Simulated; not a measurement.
# Y4Pt4Si4, r2SCAN: a self-consistent calculation at fixed positions

Program: an electronic-structure code (development build), plane waves with its own PAW datasets. The cell is a known structure type with other elements put in, then strained and with its atoms displaced. It was generated, and needn't be a real material.

## Input

Lengths are in Å, energies in eV and positions fractional. Keys for the starting density, mixing and convergence are left out.

```yaml
crystal:
  lattice:
    - [6.881979, 0.029157, -0.036866]
    - [0.017839, 4.122708, -0.004267]
    - [-0.039365, -0.007448, 7.28191]
  atoms:
    - { symbol: "Y", position: [0.011438, 0.2781, 0.674315] }
    - { symbol: "Y", position: [0.500044, 0.759359, 0.216052] }
    - { symbol: "Y", position: [0.527351, 0.270332, 0.799922] }
    - { symbol: "Y", position: [0.991307, 0.751087, 0.26504] }
    - { symbol: Pt, position: [0.174874, 0.258884, 0.111328] }
    - { symbol: Pt, position: [0.282451, 0.737201, 0.608164] }
    - { symbol: Pt, position: [0.696663, 0.238814, 0.435036] }
    - { symbol: Pt, position: [0.778671, 0.764225, 0.942275] }
    - { symbol: Si, position: [0.332175, 0.219976, 0.419497] }
    - { symbol: Si, position: [0.196239, 0.714538, 0.974512] }
    - { symbol: Si, position: [0.81401, 0.325537, 0.068132] }
    - { symbol: Si, position: [0.66436, 0.745015, 0.577994] }
kpoints:
  mp_grid: { grid: [3, 5, 3], shift: [0.0, 0.0, 0.0] }
magnetization:
  spin_polarized: false
scf:
  occupations: { method: gaussian, width: 0.1703 }
  lower_state_search: "off"
hamiltonian:
  pseudopotentials: { kind: paw }
  xc: r2scan
basis:
  ecutwfc: 500
```

## Result

- Free energy: -68152.2187 eV per cell, -5679.3516 eV per atom (its zero depends on the PAW datasets)
- Energy extrapolated to zero smearing: -68152.1802 eV per cell
- Valence electrons: 132
- k-points at the start of the run: 23
- Spin: not polarised

Electrons near each atom are the smooth valence density's integral over a sphere (radii in Å: Y 1.40, Pt 1.40, Si 1.40). The spheres may overlap, only waves up to 11 Å⁻¹ are summed, and the values aren't ionic charges.

| Atom | Electrons |
|---|---|
| Y 1 | 8.99 |
| Y 2 | 9.15 |
| Y 3 | 9.09 |
| Y 4 | 9.30 |
| Pt 5 | 17.62 |
| Pt 6 | 17.28 |
| Pt 7 | 17.50 |
| Pt 8 | 17.59 |
| Si 9 | 3.79 |
| Si 10 | 4.08 |
| Si 11 | 4.47 |
| Si 12 | 3.93 |

Long-wave Fourier components of the smooth valence density, as its integral over the cell times exp(-iG·r), in electrons:

| h k l | d, Å | Re | Im |
|---|---|---|---|
| 0 0 1 | 7.282 | 0.20 | -3.10 |
| 1 0 0 | 6.881 | 0.86 | 2.28 |
| 1 0 -1 | 5.029 | 10.0 | 6.69 |
| 1 0 1 | 4.975 | 9.83 | -1.84 |
| 0 1 0 | 4.123 | -2.51 | 0.43 |
| 0 0 2 | 3.641 | 6.44 | -11.0 |
| 0 1 -1 | 3.591 | 3.27 | 8.05 |
| 0 1 1 | 3.584 | -4.32 | 3.55 |
| 1 1 0 | 3.550 | -0.42 | 0.84 |
| 1 -1 0 | 3.523 | -2.35 | 4.73 |
| 2 0 0 | 3.441 | -19.4 | -10.5 |
| 1 0 -2 | 3.232 | 35.0 | 19.9 |
| 1 0 2 | 3.204 | -34.2 | 1.62 |
| 1 1 -1 | 3.200 | -30.6 | -8.13 |

This state isn't known to be the ground state.
